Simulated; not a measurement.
# Rh6P4Mg, PBE +U: a self-consistent calculation at fixed positions

Program: an electronic-structure code (development build), plane waves with its own PAW datasets. The cell matches entry 1522253 of the Crystallography Open Database, at 0.992 times its volume per atom.

## Input

Lengths are in Å, energies in eV and positions fractional. Keys for the starting density, mixing and convergence are left out.

```yaml
crystal:
  lattice:
    - [7.01023112, 0.0, 0.0]
    - [-3.50511556, 6.07103568, 0.0]
    - [0.0, 0.0, 3.50960354]
  atoms:
    - { symbol: Rh, position: [0.1925, 0.8075, 0.5], spin: 1.0 }
    - { symbol: Rh, position: [0.615, 0.8075, 0.5], spin: 1.0 }
    - { symbol: Rh, position: [0.1925, 0.385, 0.5], spin: 1.0 }
    - { symbol: Rh, position: [0.5344, 0.4656, 0.0], spin: 1.0 }
    - { symbol: Rh, position: [0.9312, 0.4656, 0.0], spin: 1.0 }
    - { symbol: Rh, position: [0.5344, 0.0688, 0.0], spin: 1.0 }
    - { symbol: P, position: [0.3333, 0.6667, 0.0] }
    - { symbol: Mg, position: [0.0, 0.0, 0.0] }
    - { symbol: P, position: [0.814, 0.186, 0.5] }
    - { symbol: P, position: [0.372, 0.186, 0.5] }
    - { symbol: P, position: [0.814, 0.628, 0.5] }
kpoints:
  mp_grid: { grid: [3, 3, 5], shift: [0.0, 0.0, 0.0] }
magnetization:
  spin_polarized: true
scf:
  occupations: { method: gaussian, width: 0.0835 }
  lower_state_search: "off"
hamiltonian:
  pseudopotentials: { kind: paw }
  xc: pbe
  hubbard: { projectors: atomic, sites: [{ species: Rh, l: d, u_eff: 2.13 }] }
basis:
  ecutwfc: 420
```

## Result

- Free energy: -43366.2345 eV per cell, -3942.3850 eV per atom (its zero depends on the PAW datasets)
- Energy extrapolated to zero smearing: -43366.2239 eV per cell
- Valence electrons: 132
- k-points at the start of the run: 12
- Spin: collinear, with every site's spin moment under 0.01 μB

Electrons near each atom are the smooth valence density's integral over a sphere (radii in Å: Rh 1.40, P 1.39, Mg 1.40). The spheres may overlap, only waves up to 11 Å⁻¹ are summed, and the values aren't ionic charges.

| Atom | Electrons |
|---|---|
| Rh 1 | 16.72 |
| Rh 2 | 16.72 |
| Rh 3 | 16.72 |
| Rh 4 | 16.67 |
| Rh 5 | 16.67 |
| Rh 6 | 16.67 |
| P 7 | 5.26 |
| Mg 8 | 8.96 |
| P 9 | 5.14 |
| P 10 | 5.14 |
| P 11 | 5.14 |

Long-wave Fourier components of the smooth valence density, as its integral over the cell times exp(-iG·r), in electrons:

| h k l | d, Å | Re | Im |
|---|---|---|---|
| 1 -1 0 | 6.071 | -9.05 | 4.43 |
| 1 0 0 | 6.071 | -9.05 | -4.44 |
| 0 1 0 | 6.071 | -9.05 | 4.44 |
| 0 0 1 | 3.510 | 2.91 | 0.00 |
| 2 -1 0 | 3.505 | -8.62 | 0.00 |
| 1 -2 0 | 3.505 | -8.62 | 0.00 |
| 1 1 0 | 3.505 | -8.62 | 0.00 |
| 1 -1 1 | 3.038 | -4.92 | -18.8 |
| 1 -1 -1 | 3.038 | -4.92 | -18.8 |
| 1 0 1 | 3.038 | -4.92 | 18.8 |
| 1 0 -1 | 3.038 | -4.92 | 18.8 |
| 0 1 1 | 3.038 | -4.92 | -18.8 |
| 0 1 -1 | 3.038 | -4.92 | -18.8 |
| 2 -2 0 | 3.035 | 15.5 | 20.2 |

This state isn't known to be the ground state.
